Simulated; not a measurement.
# NaHg4As3, PBE: a self-consistent calculation at fixed positions

Program: an electronic-structure code (development build), plane waves with its own PAW datasets. The cell is a known structure type with other elements put in, at an estimated volume. It was generated, and needn't be a real material.

## Input

Lengths are in Å, energies in eV and positions fractional. Keys for the starting density, mixing and convergence are left out.

```yaml
crystal:
  lattice:
    - [2.23133, 3.864771, 0.0]
    - [-2.23133, 3.864771, 0.0]
    - [0.0, -2.576514, 11.247316]
  atoms:
    - { symbol: Na, position: [0.5, 0.5, 0.5] }
    - { symbol: Hg, position: [0.09568, 0.09568, 0.28704] }
    - { symbol: Hg, position: [0.90432, 0.90432, 0.71296] }
    - { symbol: Hg, position: [0.29908, 0.29908, 0.89724] }
    - { symbol: Hg, position: [0.70092, 0.70092, 0.10276] }
    - { symbol: As, position: [0.22053, 0.22053, 0.66159] }
    - { symbol: As, position: [0.77947, 0.77947, 0.33841] }
    - { symbol: As, position: [0.0, 0.0, 0.0] }
kpoints:
  mp_grid: { grid: [5, 5, 2], shift: [0.0, 0.0, 0.0] }
magnetization:
  spin_polarized: false
scf:
  occupations: { method: fermi_dirac }
  lower_state_search: "off"
hamiltonian:
  pseudopotentials: { kind: paw }
  xc: pbe
basis:
  ecutwfc: 420
```

## Result

- Free energy: -71308.1796 eV per cell, -8913.5225 eV per atom (its zero depends on the PAW datasets)
- Energy extrapolated to zero smearing: -71308.1375 eV per cell
- Valence electrons: 134
- k-points at the start of the run: 18
- Spin: not polarised

Electrons near each atom are the smooth valence density's integral over a sphere (radii in Å: Na 1.40, Hg 1.40, As 1.40). The spheres may overlap, only waves up to 11 Å⁻¹ are summed, and the values aren't ionic charges.

| Atom | Electrons |
|---|---|
| Na 1 | 8.23 |
| Hg 2 | 18.64 |
| Hg 3 | 18.64 |
| Hg 4 | 18.58 |
| Hg 5 | 18.58 |
| As 6 | 14.08 |
| As 7 | 14.08 |
| As 8 | 13.94 |

Long-wave Fourier components of the smooth valence density, as its integral over the cell times exp(-iG·r), in electrons:

| h k l | d, Å | Re | Im |
|---|---|---|---|
| 0 0 1 | 11.247 | 12.4 | 0.00 |
| 0 0 2 | 5.624 | -11.9 | 0.00 |
| 1 0 0 | 3.840 | 24.0 | 0.00 |
| 0 1 0 | 3.840 | 24.0 | 0.00 |
| 1 1 -1 | 3.840 | 24.0 | 0.00 |
| 1 0 -1 | 3.767 | -16.1 | 0.00 |
| 0 1 -1 | 3.767 | -16.1 | 0.00 |
| 1 1 0 | 3.767 | -16.1 | 0.00 |
| 0 0 3 | 3.749 | 35.3 | 0.00 |
| 1 0 1 | 3.514 | 22.8 | 0.00 |
| 0 1 1 | 3.514 | 22.8 | 0.00 |
| 1 1 -2 | 3.514 | 22.8 | 0.00 |
| 1 0 -2 | 3.354 | -33.0 | 0.00 |
| 0 1 -2 | 3.354 | -33.0 | 0.00 |

This state isn't known to be the ground state.
